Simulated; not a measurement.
# Cs2YCl6Na, r2SCAN0: a self-consistent calculation at fixed positions

Program: an electronic-structure code (development build), plane waves with its own PAW datasets. The cell is strained, with displaced atoms. It was generated, and needn't be a real material.

## Input

Lengths are in Å, energies in eV and positions fractional. Keys for the starting density, mixing and convergence are left out.

```yaml
crystal:
  lattice:
    - [0.008257, 5.4847, 5.488151]
    - [5.494457, 0.00182, 5.494588]
    - [5.497488, 5.494167, -0.00121]
  atoms:
    - { symbol: Cs, position: [0.246701, 0.232102, 0.269596] }
    - { symbol: Cs, position: [0.749198, 0.756455, 0.711129] }
    - { symbol: "Y", position: [0.004423, 0.998746, 0.99599] }
    - { symbol: Cl, position: [0.782556, 0.230757, 0.244444] }
    - { symbol: Cl, position: [0.243826, 0.745671, 0.287348] }
    - { symbol: Cl, position: [0.24006, 0.773318, 0.769846] }
    - { symbol: Cl, position: [0.749724, 0.228347, 0.761825] }
    - { symbol: Cl, position: [0.242769, 0.213391, 0.775526] }
    - { symbol: Cl, position: [0.750548, 0.772943, 0.241641] }
    - { symbol: Na, position: [0.498862, 0.505207, 0.499903] }
kpoints:
  mp_grid: { grid: [2, 2, 2], shift: [0, 0, 0] }
magnetization:
  spin_polarized: false
scf:
  occupations: { method: fermi_dirac }
hamiltonian:
  pseudopotentials: { kind: paw }
  xc: r2scan0
basis:
  ecutwfc: 500
```

## Result

The hybrid ran on the mesh above. Its free energy and density were then corrected to a 3×3×3 mesh, by adding the change that an r2SCAN run showed between the two meshes.

- Free energy: -23244.7161 eV per cell, -2324.4716 eV per atom (its zero depends on the PAW datasets)
- Valence electrons: 80
- k-points at the start of the run: 8
- Spin: not polarised

Electrons near each atom are the smooth valence density's integral over a sphere (radii in Å: Cs 1.40, Y 1.40, Cl 1.28, Na 1.40). The spheres may overlap, only waves up to 11 Å⁻¹ are summed, and the values aren't ionic charges.

| Atom | Electrons |
|---|---|
| Cs 1 | 6.66 |
| Cs 2 | 6.67 |
| Y 3 | 8.79 |
| Cl 4 | 6.26 |
| Cl 5 | 6.24 |
| Cl 6 | 6.30 |
| Cl 7 | 6.25 |
| Cl 8 | 6.29 |
| Cl 9 | 6.27 |
| Na 10 | 8.22 |

Long-wave Fourier components of the smooth valence density, as the integral over the cell of the density times exp(-iG·r), in electrons:

| h k l | d, Å | Re | Im |
|---|---|---|---|
| 0 0 1 | 6.346 | -0.52 | 0.02 |
| 1 1 1 | 6.344 | 2.78 | 0.30 |
| 0 1 0 | 6.341 | 6.26 | 0.52 |
| 1 0 0 | 6.331 | 2.89 | -0.37 |
| 1 1 0 | 5.492 | 15.6 | -1.50 |
| 0 1 1 | 5.492 | 15.6 | -1.48 |
| 1 0 1 | 5.489 | 15.5 | -0.99 |
| 1 1 2 | 3.886 | 13.4 | 4.68 |
| 1 2 1 | 3.885 | 13.8 | 2.07 |
| 0 1 -1 | 3.885 | 13.7 | -3.43 |
| 1 0 -1 | 3.881 | 13.2 | 0.43 |
| 2 1 1 | 3.880 | 13.0 | -1.04 |
| 1 -1 0 | 3.878 | 13.5 | 0.78 |
| 1 2 2 | 3.314 | -5.45 | 1.03 |

This state isn't known to be the ground state.
